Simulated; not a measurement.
# TaO2, a composed functional: a self-consistent calculation at fixed positions

Program: an electronic-structure code (development build), plane waves with its own PAW datasets. The cell is a known structure type with other elements put in, at an estimated volume. It was generated, and needn't be a real material.

## Input

Lengths are in Å, energies in eV and positions fractional. Keys for the starting density, mixing and convergence are left out.

```yaml
crystal:
  lattice:
    - [0.0, 2.486895, 2.486895]
    - [2.486895, 0.0, 2.486895]
    - [2.486895, 2.486895, 0.0]
  atoms:
    - { symbol: Ta, position: [0.0, 0.0, 0.0] }
    - { symbol: O, position: [0.25, 0.25, 0.25] }
    - { symbol: O, position: [0.75, 0.75, 0.75] }
kpoints:
  mp_grid: { grid: [6, 6, 6], shift: [0.0, 0.0, 0.0] }
magnetization:
  spin_polarized: false
scf:
  occupations: { method: gaussian, width: 0.0121 }
  lower_state_search: "off"
hamiltonian:
  pseudopotentials: { kind: paw }
  xc:
    exchange: { pbe: { weight: 1.0, kappa: 0.791, mu: 0.1468 } }
    correlation: lda
basis:
  ecutwfc: 420
```

## Result

- Free energy: -11052.3822 eV per cell, -3684.1274 eV per atom (its zero depends on the PAW datasets)
- Energy extrapolated to zero smearing: -11052.3819 eV per cell
- Valence electrons: 25
- k-points at the start of the run: 16
- Spin: not polarised

Electrons near each atom are the smooth valence density's integral over a sphere (radii in Å: Ta 1.40, O 0.95). The spheres may overlap, only waves up to 11 Å⁻¹ are summed, and the values aren't ionic charges.

| Atom | Electrons |
|---|---|
| Ta 1 | 11.40 |
| O 2 | 5.85 |
| O 3 | 5.85 |

Long-wave Fourier components of the smooth valence density, as the integral over the cell of the density times exp(-iG·r), in electrons:

| h k l | d, Å | Re | Im |
|---|---|---|---|
| 0 0 1 | 2.872 | 6.20 | 0.00 |
| 0 1 0 | 2.872 | 6.20 | 0.00 |
| 1 0 0 | 2.872 | 6.20 | 0.00 |
| 1 1 1 | 2.872 | 6.20 | 0.00 |
| 0 1 1 | 2.487 | -2.76 | 0.00 |
| 1 0 1 | 2.487 | -2.76 | 0.00 |
| 1 1 0 | 2.487 | -2.76 | 0.00 |
| 0 1 -1 | 1.758 | 7.64 | 0.00 |
| 1 0 -1 | 1.758 | 7.64 | 0.00 |
| 1 1 2 | 1.758 | 7.64 | 0.00 |
| 1 2 1 | 1.758 | 7.64 | 0.00 |
| 1 -1 0 | 1.758 | 7.64 | 0.00 |
| 2 1 1 | 1.758 | 7.64 | 0.00 |
| 0 1 2 | 1.500 | 1.56 | 0.00 |

This state isn't known to be the ground state.
